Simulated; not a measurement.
# HgAs2O6, r2SCAN: a self-consistent calculation at fixed positions

Program: an electronic-structure code (development build), plane waves with its own PAW datasets. The cell is a slab in vacuum. It was generated, and needn't be a real material.

## Input

Lengths are in Å, energies in eV and positions fractional. Keys for the starting density, mixing and convergence are left out.

```yaml
crystal:
  lattice:
    - [5.076736, 0.0, 0.0]
    - [-0.018132, -4.939258, 0.0]
    - [0.0, 0.0, 13.14656]
  atoms:
    - { symbol: Hg, position: [0.007896, 0.93195, 0.050533] }
    - { symbol: As, position: [0.523052, 0.397064, 0.153177] }
    - { symbol: As, position: [0.533211, 0.898687, 0.263896] }
    - { symbol: O, position: [0.311648, 0.719765, 0.175733] }
    - { symbol: O, position: [0.306841, 0.290377, 0.050641] }
    - { symbol: O, position: [0.334025, 0.201223, 0.250481] }
    - { symbol: O, position: [0.701434, 0.544939, 0.055411] }
    - { symbol: O, position: [0.733058, 0.607661, 0.247801] }
    - { symbol: O, position: [0.726234, 0.095327, 0.179947] }
kpoints:
  mp_grid: { grid: [4, 4, 1], shift: [0.5, 0.0, 0.0] }
magnetization:
  spin_polarized: false
scf:
  occupations: { method: methfessel_paxton, width: 0.1387 }
  lower_state_search: "off"
hamiltonian:
  pseudopotentials: { kind: paw }
  xc: r2scan
basis:
  ecutwfc: 500
```

## Result

- Free energy: -26957.3376 eV per cell, -2995.2597 eV per atom (its zero depends on the PAW datasets)
- Energy extrapolated to zero smearing: -26957.3405 eV per cell
- Valence electrons: 86
- k-points at the start of the run: 8
- Spin: not polarised

Electrons near each atom are the smooth valence density's integral over a sphere (radii in Å: Hg 1.40, As 1.40, O 0.95). The spheres may overlap, only waves up to 11 Å⁻¹ are summed, and the values aren't ionic charges.

| Atom | Electrons |
|---|---|
| Hg 1 | 18.25 |
| As 2 | 15.97 |
| As 3 | 15.57 |
| O 4 | 5.70 |
| O 5 | 5.56 |
| O 6 | 5.72 |
| O 7 | 5.62 |
| O 8 | 5.70 |
| O 9 | 5.83 |

Long-wave Fourier components of the smooth valence density, as its integral over the cell times exp(-iG·r), in electrons:

| h k l | d, Å | Re | Im |
|---|---|---|---|
| 0 0 1 | 13.147 | 42.0 | -58.9 |
| 0 0 2 | 6.573 | -12.9 | -36.9 |
| 1 0 0 | 5.077 | -17.7 | 4.62 |
| 0 1 0 | 4.939 | 9.05 | 3.33 |
| 1 0 1 | 4.736 | 9.68 | 23.6 |
| 1 0 -1 | 4.736 | -0.06 | -23.3 |
| 0 1 1 | 4.624 | 5.05 | -5.48 |
| 0 1 -1 | 4.624 | 0.37 | 3.79 |
| 0 0 3 | 4.382 | -3.93 | -0.38 |
| 1 0 2 | 4.018 | 30.2 | -0.78 |
| 1 0 -2 | 4.018 | 27.7 | -8.50 |
| 0 1 2 | 3.949 | -3.30 | 1.69 |
| 0 1 -2 | 3.949 | 4.40 | -5.08 |
| 1 -1 0 | 3.547 | 19.7 | -11.4 |

This state isn't known to be the ground state.
